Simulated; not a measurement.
# KNi2In9, PBE: a self-consistent calculation at fixed positions

Program: an electronic-structure code (development build), plane waves with its own PAW datasets. The cell matches entry 4301695 of the Crystallography Open Database, at 1.039 times its volume per atom.

## Input

Lengths are in Å, energies in eV and positions fractional. Keys for the starting density, mixing and convergence are left out.

```yaml
crystal:
  lattice:
    - [4.452489, 7.711934, 0.0]
    - [-4.452489, 7.711934, 0.0]
    - [0.0, 0.0, 4.292703]
  atoms:
    - { symbol: K, position: [0.0, 0.0, 0.0] }
    - { symbol: Ni, position: [0.3333, 0.3334, 0.0] }
    - { symbol: Ni, position: [0.6666, 0.6667, 0.0] }
    - { symbol: In, position: [0.20837, 0.20837, 0.5] }
    - { symbol: In, position: [0.79163, 0.41674, 0.5] }
    - { symbol: In, position: [0.58326, 0.20837, 0.5] }
    - { symbol: In, position: [0.79163, 0.79163, 0.5] }
    - { symbol: In, position: [0.20837, 0.58326, 0.5] }
    - { symbol: In, position: [0.41674, 0.79163, 0.5] }
    - { symbol: In, position: [0.0, 0.5, 0.0] }
    - { symbol: In, position: [0.5, 0.5, 0.0] }
    - { symbol: In, position: [0.5, 0.0, 0.0] }
kpoints:
  mp_grid: { grid: [3, 3, 4], shift: [0.0, 0.0, 0.0] }
magnetization:
  spin_polarized: false
scf:
  occupations: { method: fermi_dirac }
  lower_state_search: "off"
hamiltonian:
  pseudopotentials: { kind: paw }
  xc: pbe
basis:
  ecutwfc: 420
```

## Result

- Free energy: -63599.3140 eV per cell, -5299.9428 eV per atom (its zero depends on the PAW datasets)
- Energy extrapolated to zero smearing: -63599.2478 eV per cell
- Valence electrons: 162
- k-points at the start of the run: 12
- Spin: not polarised

Electrons near each atom are the smooth valence density's integral over a sphere (radii in Å: K 1.40, Ni 1.38, In 1.40). The spheres may overlap, only waves up to 11 Å⁻¹ are summed, and the values aren't ionic charges.

| Atom | Electrons |
|---|---|
| K 1 | 7.81 |
| Ni 2 | 17.62 |
| Ni 3 | 17.62 |
| In 4 | 11.42 |
| In 5 | 11.42 |
| In 6 | 11.42 |
| In 7 | 11.42 |
| In 8 | 11.42 |
| In 9 | 11.42 |
| In 10 | 11.53 |
| In 11 | 11.53 |
| In 12 | 11.53 |

Long-wave Fourier components of the smooth valence density, as its integral over the cell times exp(-iG·r), in electrons:

| h k l | d, Å | Re | Im |
|---|---|---|---|
| 0 1 0 | 7.712 | -29.2 | 0.01 |
| 1 0 0 | 7.712 | -29.2 | -0.01 |
| 1 1 0 | 7.712 | -29.2 | 0.00 |
| 1 -1 0 | 4.452 | 20.0 | 0.02 |
| 1 2 0 | 4.452 | 20.0 | -0.01 |
| 2 1 0 | 4.452 | 20.0 | 0.01 |
| 0 0 1 | 4.293 | 8.46 | 0.00 |
| 0 2 0 | 3.856 | -4.26 | 0.01 |
| 2 0 0 | 3.856 | -4.26 | -0.01 |
| 2 2 0 | 3.856 | -4.28 | 0.00 |
| 0 1 1 | 3.751 | -11.8 | 0.00 |
| 0 1 -1 | 3.751 | -11.8 | 0.00 |
| 1 0 1 | 3.751 | -11.8 | 0.00 |
| 1 0 -1 | 3.751 | -11.8 | 0.00 |

This state isn't known to be the ground state.
